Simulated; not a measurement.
# Er2Cs2Se6Zn2, r2SCAN +U: a self-consistent calculation at fixed positions

Program: an electronic-structure code (development build), plane waves with its own PAW datasets. The cell is a known structure type with other elements put in, at an estimated volume. It was generated, and needn't be a real material.

## Input

Lengths are in Å, energies in eV and positions fractional. Keys for the starting density, mixing and convergence are left out.

```yaml
crystal:
  lattice:
    - [4.110724, 0.0, 0.0]
    - [2.055362, -7.925464, 0.0]
    - [0.0, 0.0, -10.835724]
  atoms:
    - { symbol: Er, position: [0.0, 0.0, 0.0] }
    - { symbol: Er, position: [0.0, 0.0, 0.5] }
    - { symbol: Cs, position: [0.7413, 0.5174, 0.75] }
    - { symbol: Cs, position: [0.2587, 0.4826, 0.25] }
    - { symbol: Se, position: [0.38229, 0.23542, 0.94409] }
    - { symbol: Se, position: [0.61771, 0.76458, 0.44409] }
    - { symbol: Se, position: [0.61771, 0.76458, 0.05591] }
    - { symbol: Se, position: [0.38229, 0.23542, 0.55591] }
    - { symbol: Se, position: [0.05456, 0.89088, 0.75] }
    - { symbol: Se, position: [0.94544, 0.10912, 0.25] }
    - { symbol: Zn, position: [0.45985, 0.0803, 0.75] }
    - { symbol: Zn, position: [0.54015, 0.9197, 0.25] }
kpoints:
  mp_grid: { grid: [5, 3, 2], shift: [0.0, 0.0, 0.0] }
magnetization:
  spin_polarized: false
scf:
  occupations: { method: gaussian, width: 0.0483 }
  lower_state_search: "off"
hamiltonian:
  pseudopotentials: { kind: paw }
  xc: r2scan
  hubbard:
    projectors: all-electron-ortho-atomic
    sites: [{ species: Zn, l: d, u_eff: 3.67 }]
basis:
  ecutwfc: 500
```

## Result

- Free energy: -75103.3007 eV per cell, -6258.6084 eV per atom (its zero depends on the PAW datasets)
- Energy extrapolated to zero smearing: -75103.2635 eV per cell
- Valence electrons: 182
- k-points at the start of the run: 16
- Spin: not polarised

Electrons near each atom are the smooth valence density's integral over a sphere (radii in Å: Er 1.40, Cs 1.40, Se 1.40, Zn 1.40). The spheres may overlap, only waves up to 11 Å⁻¹ are summed, and the values aren't ionic charges.

| Atom | Electrons |
|---|---|
| Er 1 | 19.91 |
| Er 2 | 19.91 |
| Cs 3 | 6.68 |
| Cs 4 | 6.68 |
| Se 5 | 15.12 |
| Se 6 | 15.12 |
| Se 7 | 15.12 |
| Se 8 | 15.12 |
| Se 9 | 15.15 |
| Se 10 | 15.15 |
| Zn 11 | 11.33 |
| Zn 12 | 11.33 |

Eigenvalues of the Hubbard occupation matrices (for one spin):

- Zn 11 3d: 1.00 1.00 1.00 1.00 1.00
- Zn 12 3d: 1.00 1.00 1.00 1.00 1.00

Long-wave Fourier components of the smooth valence density, as its integral over the cell times exp(-iG·r), in electrons:

| h k l | d, Å | Re | Im |
|---|---|---|---|
| 0 1 0 | 7.926 | 74.4 | 0.00 |
| 0 1 1 | 6.397 | 10.6 | 0.00 |
| 0 1 -1 | 6.397 | -10.6 | 0.00 |
| 0 0 2 | 5.418 | 19.3 | 0.00 |
| 0 1 2 | 4.473 | 11.4 | 0.00 |
| 0 1 -2 | 4.473 | 11.4 | 0.00 |
| 1 0 0 | 3.979 | 0.96 | 0.00 |
| 1 1 0 | 3.979 | 0.96 | 0.00 |
| 0 2 0 | 3.963 | 7.61 | 0.00 |
| 1 0 1 | 3.735 | 15.9 | 0.00 |
| 1 0 -1 | 3.735 | -15.9 | 0.00 |
| 1 1 1 | 3.735 | -15.9 | 0.00 |
| 1 1 -1 | 3.735 | 15.9 | 0.00 |
| 0 2 1 | 3.722 | -3.54 | 0.00 |

This state isn't known to be the ground state.
